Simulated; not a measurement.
# K2H7Al2, r2SCAN: a self-consistent calculation at fixed positions

Program: an electronic-structure code (development build), plane waves with its own PAW datasets. The cell is a crystal's, with a point defect. It was generated, and needn't be a real material.

## Input

Lengths are in Å, energies in eV and positions fractional. Keys for the starting density, mixing and convergence are left out.

```yaml
crystal:
  lattice:
    - [0.019179, 5.275804, 0.017223]
    - [5.281745, 0.019179, -0.001857]
    - [2.652622, 2.627456, -6.114082]
  atoms:
    - { symbol: K, position: [0.345727, 0.117912, 0.766892] }
    - { symbol: K, position: [0.652805, 0.893782, 0.209697] }
    - { symbol: H, position: [0.881697, 0.839395, 0.865613] }
    - { symbol: H, position: [0.297734, 0.210791, 0.41547] }
    - { symbol: H, position: [0.698601, 0.29846, 0.89084] }
    - { symbol: H, position: [0.77237, 0.414889, 0.383757] }
    - { symbol: H, position: [0.070802, 0.182807, 0.073234] }
    - { symbol: H, position: [0.729227, 0.845751, 0.600787] }
    - { symbol: H, position: [0.243585, 0.583227, 0.604446] }
    - { symbol: Al, position: [0.892119, 0.644417, 0.739567] }
    - { symbol: Al, position: [0.10602, 0.384298, 0.252171] }
kpoints:
  mp_grid: { grid: [4, 4, 3], shift: [0.5, 0.5, 0.0] }
magnetization:
  spin_polarized: false
scf:
  occupations: { method: fermi_dirac }
  lower_state_search: "off"
hamiltonian:
  pseudopotentials: { kind: paw }
  xc: r2scan
total_charge: 1
basis:
  ecutwfc: 500
```

## Result

- Free energy: -4279.5215 eV per cell, -389.0474 eV per atom (its zero depends on the PAW datasets)
- Energy extrapolated to zero smearing: -4279.5214 eV per cell
- Valence electrons: 30
- k-points at the start of the run: 24
- Spin: not polarised

Electrons near each atom are the smooth valence density's integral over a sphere (radii in Å: K 1.40, H 0.66, Al 1.40). The spheres may overlap, only waves up to 11 Å⁻¹ are summed, and the values aren't ionic charges.

| Atom | Electrons |
|---|---|
| K 1 | 7.84 |
| K 2 | 7.84 |
| H 3 | 0.71 |
| H 4 | 0.60 |
| H 5 | 0.64 |
| H 6 | 0.64 |
| H 7 | 0.61 |
| H 8 | 0.68 |
| H 9 | 0.63 |
| Al 10 | 2.18 |
| Al 11 | 1.70 |

Long-wave Fourier components of the smooth valence density, as its integral over the cell times exp(-iG·r), in electrons:

| h k l | d, Å | Re | Im |
|---|---|---|---|
| 0 0 1 | 6.122 | 1.58 | 1.38 |
| 1 0 0 | 4.856 | -4.50 | 1.40 |
| 0 1 1 | 4.851 | 7.67 | -0.31 |
| 0 1 0 | 4.848 | 8.30 | -1.37 |
| 1 0 1 | 4.833 | 8.04 | 1.66 |
| 1 1 1 | 3.746 | -0.34 | -0.08 |
| 1 -1 0 | 3.719 | 2.38 | -0.06 |
| 1 0 -1 | 3.238 | -7.32 | 1.52 |
| 0 1 2 | 3.231 | -2.82 | -1.81 |
| 0 1 -1 | 3.228 | -1.68 | -0.55 |
| 1 0 2 | 3.218 | 6.58 | 0.67 |
| 1 1 0 | 3.201 | -11.8 | 0.73 |
| 1 1 2 | 3.189 | 11.5 | 1.56 |
| 1 -1 -1 | 3.186 | -10.3 | -0.05 |

This state isn't known to be the ground state.
